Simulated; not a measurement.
# Pb4As4Ca2, LDA: a self-consistent calculation at fixed positions

Program: an electronic-structure code (development build), plane waves with its own PAW datasets. The cell is a known structure type with other elements put in, then strained and with its atoms displaced. It was generated, and needn't be a real material.

## Input

Lengths are in Å, energies in eV and positions fractional. Keys for the starting density, mixing and convergence are left out.

```yaml
crystal:
  lattice:
    - [4.303603, 0.001121, -0.001649]
    - [-2.15083, 3.722929, 0.000568]
    - [-0.007046, -0.001265, 18.36041]
  atoms:
    - { symbol: Pb, position: [0.322755, 0.674078, 0.177129] }
    - { symbol: Pb, position: [0.660545, 0.341187, 0.664741] }
    - { symbol: Pb, position: [0.335903, 0.67632, 0.322652] }
    - { symbol: Pb, position: [0.687635, 0.322332, 0.832113] }
    - { symbol: As, position: [0.338225, 0.675463, 0.606283] }
    - { symbol: As, position: [0.648826, 0.305641, 0.108988] }
    - { symbol: As, position: [0.333069, 0.629678, 0.898156] }
    - { symbol: As, position: [0.648796, 0.373556, 0.398848] }
    - { symbol: Ca, position: [0.018057, 0.018733, 0.998511] }
    - { symbol: Ca, position: [0.992132, 0.978855, 0.498901] }
kpoints:
  mp_grid: { grid: [5, 5, 1], shift: [0.0, 0.0, 0.5] }
magnetization:
  spin_polarized: false
scf:
  occupations: { method: methfessel_paxton, width: 0.1304 }
  lower_state_search: "off"
hamiltonian:
  pseudopotentials: { kind: paw }
  xc: lda
basis:
  ecutwfc: 420
```

## Result

- Free energy: -69051.9440 eV per cell, -6905.1944 eV per atom (its zero depends on the PAW datasets)
- Energy extrapolated to zero smearing: -69051.9452 eV per cell
- Valence electrons: 136
- k-points at the start of the run: 13
- Spin: not polarised

Electrons near each atom are the smooth valence density's integral over a sphere (radii in Å: Pb 1.40, As 1.40, Ca 1.40). The spheres may overlap, only waves up to 11 Å⁻¹ are summed, and the values aren't ionic charges.

| Atom | Electrons |
|---|---|
| Pb 1 | 12.17 |
| Pb 2 | 12.14 |
| Pb 3 | 12.13 |
| Pb 4 | 12.10 |
| As 5 | 14.14 |
| As 6 | 14.06 |
| As 7 | 14.12 |
| As 8 | 14.05 |
| Ca 9 | 8.40 |
| Ca 10 | 8.41 |

Long-wave Fourier components of the smooth valence density, as its integral over the cell times exp(-iG·r), in electrons:

| h k l | d, Å | Re | Im |
|---|---|---|---|
| 0 0 1 | 18.360 | -0.41 | -1.01 |
| 0 0 2 | 9.180 | 4.31 | -0.53 |
| 0 0 3 | 6.120 | -0.81 | 5.05 |
| 0 0 4 | 4.590 | -44.3 | 3.45 |
| 1 0 0 | 3.727 | -29.4 | -1.57 |
| 1 -1 0 | 3.725 | -24.6 | -0.69 |
| 0 1 0 | 3.724 | -29.2 | 0.13 |
| 0 0 5 | 3.672 | 0.97 | -3.00 |
| 1 0 -1 | 3.653 | 6.08 | -3.37 |
| 1 0 1 | 3.652 | -3.41 | 0.16 |
| 1 -1 -1 | 3.651 | -3.46 | 4.02 |
| 1 -1 1 | 3.651 | -1.72 | 4.21 |
| 0 1 -1 | 3.649 | -3.38 | -3.94 |
| 0 1 1 | 3.649 | 6.67 | -5.84 |

This state isn't known to be the ground state.
